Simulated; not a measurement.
# MnAlF5, HSE06: a self-consistent calculation at fixed positions

Program: an electronic-structure code (development build), plane waves with its own PAW datasets. The cell is a known structure type with other elements put in, then strained and with its atoms displaced. It was generated, and needn't be a real material.

## Input

Lengths are in Å, energies in eV and positions fractional. Keys for the starting density, mixing and convergence are left out.

```yaml
crystal:
  lattice:
    - [0.000484, -0.000609, 3.598335]
    - [3.75396, -3.135058, 1.800204]
    - [3.754258, 3.135995, -1.799192]
  atoms:
    - { symbol: Mn, position: [0.057281, 0.964976, 0.009673] }
    - { symbol: Al, position: [0.039983, 0.496675, 0.488706] }
    - { symbol: F, position: [0.902127, 0.816167, 0.697588] }
    - { symbol: F, position: [0.00558, 0.220567, 0.26172] }
    - { symbol: F, position: [0.509193, 0.470375, 0.546424] }
    - { symbol: F, position: [0.768267, 0.75597, 0.198674] }
    - { symbol: F, position: [0.320431, 0.207733, 0.740737] }
kpoints:
  mp_grid: { grid: [4, 2, 2], shift: [0, 0, 0] }
magnetization:
  spin_polarized: false
scf:
  occupations: { method: gaussian, width: 0.0311 }
hamiltonian:
  pseudopotentials: { kind: paw }
  xc: hse06
basis:
  ecutwfc: 420
```

## Result

The hybrid ran on the mesh above. Its free energy and density were then corrected to a 6×4×4 mesh, by adding the change that a PBE run showed between the two meshes.

- Free energy: -8478.5552 eV per cell, -1211.2222 eV per atom (its zero depends on the PAW datasets)
- Valence electrons: 53
- k-points at the start of the run: 12
- Spin: not polarised

Electrons near each atom are the smooth valence density's integral over a sphere (radii in Å: Mn 1.40, Al 1.40, F 0.96). The spheres may overlap, only waves up to 11 Å⁻¹ are summed, and the values aren't ionic charges.

| Atom | Electrons |
|---|---|
| Mn 1 | 14.47 |
| Al 2 | 5.31 |
| F 3 | 6.80 |
| F 4 | 6.80 |
| F 5 | 6.90 |
| F 6 | 6.81 |
| F 7 | 6.83 |

Long-wave Fourier components of the smooth valence density, as its integral over the cell times exp(-iG·r), in electrons:

| h k l | d, Å | Re | Im |
|---|---|---|---|
| 0 0 1 | 4.813 | 4.10 | 1.06 |
| 0 1 0 | 4.812 | 10.3 | 1.21 |
| 0 1 1 | 3.754 | 17.5 | 4.73 |
| 1 1 0 | 3.245 | 4.29 | 1.23 |
| 1 0 -1 | 3.245 | 6.56 | 3.82 |
| 0 1 -1 | 3.135 | 14.4 | 3.97 |
| 1 1 -1 | 3.121 | 15.6 | -2.31 |
| 1 0 0 | 3.120 | 13.1 | -0.08 |
| 0 0 2 | 2.407 | -4.11 | -9.38 |
| 0 2 0 | 2.406 | -4.01 | 5.33 |
| 1 2 0 | 2.400 | -6.04 | -1.27 |
| 1 1 1 | 2.400 | -6.11 | -3.92 |
| 1 0 -2 | 2.400 | -5.63 | -4.35 |
| 1 -1 -1 | 2.399 | -6.78 | -6.29 |

This state isn't known to be the ground state.
